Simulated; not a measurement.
# Rb2PtS2, a composed functional: a self-consistent calculation at fixed positions

Program: an electronic-structure code (development build), plane waves with its own PAW datasets. The cell is a known structure type with other elements put in, then strained and with its atoms displaced. It was generated, and needn't be a real material.

## Input

Lengths are in Å, energies in eV and positions fractional. Keys for the starting density, mixing and convergence are left out.

```yaml
crystal:
  lattice:
    - [-0.01294, -0.039791, 3.643143]
    - [5.034453, -3.974033, 1.843921]
    - [4.825597, 3.680499, -1.877695]
  atoms:
    - { symbol: Rb, position: [0.508643, 0.700641, 0.674154] }
    - { symbol: Rb, position: [0.594883, 0.329657, 0.277264] }
    - { symbol: Pt, position: [0.978813, 0.04059, 0.001674] }
    - { symbol: S, position: [0.705689, 0.770602, 0.223304] }
    - { symbol: S, position: [0.342045, 0.149439, 0.817196] }
kpoints:
  mp_grid: { grid: [6, 3, 3], shift: [0.5, 0.5, 0.0] }
magnetization:
  spin_polarized: false
scf:
  occupations: { method: fermi_dirac }
  lower_state_search: "off"
hamiltonian:
  pseudopotentials: { kind: paw }
  xc: { exchange: pbe, correlation: pbe }
basis:
  ecutwfc: 420
```

## Result

- Free energy: -20864.7546 eV per cell, -4172.9509 eV per atom (its zero depends on the PAW datasets)
- Energy extrapolated to zero smearing: -20864.7476 eV per cell
- Valence electrons: 48
- k-points at the start of the run: 27
- Spin: not polarised

Electrons near each atom are the smooth valence density's integral over a sphere (radii in Å: Rb 1.40, Pt 1.40, S 1.32). The spheres may overlap, only waves up to 11 Å⁻¹ are summed, and the values aren't ionic charges.

| Atom | Electrons |
|---|---|
| Rb 1 | 7.48 |
| Rb 2 | 7.50 |
| Pt 3 | 17.31 |
| S 4 | 5.27 |
| S 5 | 5.83 |

Long-wave Fourier components of the smooth valence density, as the integral over the cell of the density times exp(-iG·r), in electrons:

| h k l | d, Å | Re | Im |
|---|---|---|---|
| 0 1 0 | 6.197 | 13.3 | -2.49 |
| 0 0 1 | 5.854 | 14.0 | -1.25 |
| 0 1 1 | 4.923 | 13.6 | -3.35 |
| 0 1 -1 | 3.802 | 17.5 | -7.91 |
| 1 0 -1 | 3.425 | 5.99 | 1.70 |
| 1 1 0 | 3.408 | 11.1 | -4.67 |
| 1 1 -1 | 3.313 | 2.96 | 3.14 |
| 1 0 0 | 3.258 | 0.78 | 4.80 |
| 0 2 0 | 3.099 | 0.12 | -6.23 |
| 0 2 1 | 3.080 | 19.4 | -4.86 |
| 0 1 2 | 2.951 | 18.0 | -1.31 |
| 0 0 2 | 2.927 | 0.30 | -1.07 |
| 1 2 0 | 2.772 | 11.1 | -5.93 |
| 1 -1 -1 | 2.758 | 13.3 | 2.01 |

This state isn't known to be the ground state.
